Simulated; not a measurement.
# Yb2Cu2Si2, PBE: a self-consistent calculation at fixed positions

Program: an electronic-structure code (development build), plane waves with its own PAW datasets. The cell is strained, with displaced atoms. It was generated, and needn't be a real material.

## Input

Lengths are in Å, energies in eV and positions fractional. Keys for the starting density, mixing and convergence are left out.

```yaml
crystal:
  lattice:
    - [2.090664, 3.644492, 0.02932]
    - [-2.123379, 3.66338, 0.02022]
    - [0.015754, 0.049516, 7.354478]
  atoms:
    - { symbol: Yb, position: [0.983236, 0.968237, 0.995368] }
    - { symbol: Yb, position: [0.030236, 0.940354, 0.478095] }
    - { symbol: Cu, position: [0.297647, 0.343798, 0.295153] }
    - { symbol: Cu, position: [0.616381, 0.618195, 0.769371] }
    - { symbol: Si, position: [0.304919, 0.31248, 0.737881] }
    - { symbol: Si, position: [0.623803, 0.653978, 0.259336] }
kpoints:
  mp_grid: { grid: [5, 5, 3], shift: [0.0, 0.5, 0.0] }
magnetization:
  spin_polarized: false
scf:
  occupations: { method: fermi_dirac }
  lower_state_search: "off"
hamiltonian:
  pseudopotentials: { kind: paw }
  xc: pbe
basis:
  ecutwfc: 420
```

## Result

- Free energy: -42114.3826 eV per cell, -7019.0638 eV per atom (its zero depends on the PAW datasets)
- Energy extrapolated to zero smearing: -42114.2224 eV per cell
- Valence electrons: 94
- k-points at the start of the run: 38
- Spin: not polarised

Electrons near each atom are the smooth valence density's integral over a sphere (radii in Å: Yb 1.40, Cu 1.40, Si 1.40). The spheres may overlap, only waves up to 11 Å⁻¹ are summed, and the values aren't ionic charges.

| Atom | Electrons |
|---|---|
| Yb 1 | 22.00 |
| Yb 2 | 22.15 |
| Cu 3 | 18.80 |
| Cu 4 | 18.72 |
| Si 5 | 3.39 |
| Si 6 | 3.45 |

Long-wave Fourier components of the smooth valence density, as its integral over the cell times exp(-iG·r), in electrons:

| h k l | d, Å | Re | Im |
|---|---|---|---|
| 0 0 1 | 7.354 | -3.13 | -1.82 |
| 0 0 2 | 3.677 | 3.70 | 18.3 |
| 0 1 0 | 3.665 | 12.7 | 7.71 |
| 1 1 0 | 3.654 | 25.3 | 4.79 |
| 1 0 0 | 3.636 | 17.7 | -6.51 |
| 1 1 1 | 3.290 | 26.8 | 4.91 |
| 0 1 1 | 3.284 | -16.9 | -2.49 |
| 0 1 -1 | 3.276 | 21.1 | 6.40 |
| 1 0 1 | 3.273 | -21.8 | 2.18 |
| 1 1 -1 | 3.255 | -21.6 | -11.1 |
| 1 0 -1 | 3.246 | 22.4 | 18.5 |
| 1 1 2 | 2.609 | 31.6 | 12.2 |
| 0 1 2 | 2.599 | 46.6 | 7.05 |
| 1 0 2 | 2.599 | 48.1 | 1.42 |

This state isn't known to be the ground state.
